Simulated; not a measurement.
# TmHg, r2SCAN: a self-consistent calculation at fixed positions

Program: an electronic-structure code (development build), plane waves with its own PAW datasets. The cell is a known structure type with other elements put in, then strained and with its atoms displaced. It was generated, and needn't be a real material.

## Input

Lengths are in Å, energies in eV and positions fractional. Keys for the starting density, mixing and convergence are left out.

```yaml
crystal:
  lattice:
    - [-0.000267, 2.963812, 2.975339]
    - [3.089658, -0.034193, 3.009265]
    - [3.096513, 3.004593, -0.041048]
  atoms:
    - { symbol: Tm, position: [0.904262, 0.919589, 0.054707], spin: 2.0 }
    - { symbol: Hg, position: [0.490274, 0.469196, 0.532795] }
kpoints:
  mp_grid: { grid: [5, 5, 5], shift: [0.0, 0.0, 0.5] }
magnetization:
  spin_polarized: true
scf:
  occupations: { method: gaussian, width: 0.0197 }
hamiltonian:
  pseudopotentials: { kind: paw }
  xc: r2scan
basis:
  ecutwfc: 500
```

## Result

- Free energy: -26751.0098 eV per cell, -13375.5049 eV per atom (its zero depends on the PAW datasets)
- Energy extrapolated to zero smearing: -26751.0089 eV per cell
- Valence electrons: 43
- k-points at the start of the run: 63
- Spin: collinear
- Total spin moment of the cell: about 1.5 μB

Electrons near each atom are the smooth valence density's integral over a sphere (radii in Å: Tm 1.40, Hg 1.40). The spheres may overlap, only waves up to 11 Å⁻¹ are summed, and the values aren't ionic charges. The spin moments are the program's own, from other spheres that don't overlap.

| Atom | Electrons | Spin moment, μB |
|---|---|---|
| Tm 1 | 20.81 | 1.47 |
| Hg 2 | 18.79 | 0.00 |

Long-wave Fourier components of the smooth valence density, as the integral over the cell of the density times exp(-iG·r), in electrons:

| h k l | d, Å | Re | Im |
|---|---|---|---|
| 0 0 1 | 3.539 | 2.26 | -2.89 |
| 0 1 0 | 3.529 | 1.09 | 5.57 |
| 1 0 0 | 3.475 | 0.02 | 8.77 |
| 1 1 1 | 3.474 | -1.71 | 11.1 |
| 0 1 1 | 3.093 | 28.5 | 2.40 |
| 1 1 0 | 3.012 | 19.1 | 17.1 |
| 1 0 1 | 3.001 | 27.5 | 2.17 |
| 1 0 -1 | 2.160 | 15.7 | 12.4 |
| 1 1 2 | 2.156 | 20.0 | 3.74 |
| 1 2 1 | 2.155 | 12.1 | 14.0 |
| 0 1 -1 | 2.153 | 16.2 | 12.7 |
| 1 -1 0 | 2.151 | 21.0 | 0.06 |
| 2 1 1 | 2.100 | 10.8 | 12.8 |
| 0 1 2 | 1.862 | 4.01 | -0.52 |

A later search on this cell and these settings reached a state 3.2 meV per atom lower, so the state above isn't the ground state. An open f shell has many self-consistent states, and a run often ends in a higher one.
